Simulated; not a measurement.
# Pt2Ge, HSE06 with spin-orbit coupling: a self-consistent calculation at fixed positions

Program: an electronic-structure code (development build), plane waves with its own PAW datasets. The cell is a known structure type with other elements put in, at an estimated volume. It was generated, and needn't be a real material.

## Input

Lengths are in Å, energies in eV and positions fractional. Keys for the starting density, mixing and convergence are left out.

```yaml
crystal:
  lattice:
    - [0.0, 4.019982, 0.0]
    - [4.019982, 0.0, 0.0]
    - [2.009991, 2.009991, -3.03586]
  atoms:
    - { symbol: Pt, position: [0.75, 0.25, 0.5] }
    - { symbol: Pt, position: [0.25, 0.75, 0.5] }
    - { symbol: Ge, position: [0.0, 0.0, 0.0] }
kpoints:
  mp_grid: { grid: [3, 3, 4], shift: [0, 0, 0] }
magnetization:
  noncollinear: true
  spin_orbit: true
scf:
  occupations: { method: fermi_dirac }
hamiltonian:
  pseudopotentials: { kind: paw_fr }
  xc: hse06
basis:
  ecutwfc: 420
```

## Result

The hybrid ran on the mesh above. Its free energy and density were then corrected to a 5×5×6 mesh, by adding the change that a PBE run showed between the two meshes.

- Free energy: -29370.4930 eV per cell, -9790.1643 eV per atom (its zero depends on the PAW datasets)
- Valence electrons: 50
- k-points at the start of the run: 14
- Spin: spinor wavefunctions, with every site's spin moment under 0.01 μB

Electrons near each atom are the smooth valence density's integral over a sphere (radii in Å: Pt 1.40, Ge 1.40). The spheres may overlap, only waves up to 11 Å⁻¹ are summed, and the values aren't ionic charges.

| Atom | Electrons |
|---|---|
| Pt 1 | 17.17 |
| Pt 2 | 17.17 |
| Ge 3 | 13.54 |

Long-wave Fourier components of the smooth valence density, as the integral over the cell of the density times exp(-iG·r), in electrons:

| h k l | d, Å | Re | Im |
|---|---|---|---|
| 0 1 0 | 3.352 | 10.2 | 0.00 |
| 0 1 1 | 3.352 | 10.2 | 0.00 |
| 1 0 0 | 3.352 | 10.2 | 0.00 |
| 1 0 1 | 3.352 | 10.2 | 0.00 |
| 0 0 1 | 3.036 | -12.2 | 0.00 |
| 1 1 1 | 2.843 | -11.2 | 0.00 |
| 1 -1 0 | 2.843 | -11.2 | 0.00 |
| 1 1 0 | 2.075 | 21.0 | 0.00 |
| 1 1 2 | 2.075 | 21.0 | 0.00 |
| 1 -1 1 | 2.075 | 21.0 | 0.00 |
| 1 -1 -1 | 2.075 | 21.0 | 0.00 |
| 0 2 1 | 2.010 | 20.2 | 0.00 |
| 2 0 1 | 2.010 | 20.2 | 0.00 |
| 0 1 2 | 1.808 | 6.61 | 0.00 |

This state isn't known to be the ground state.
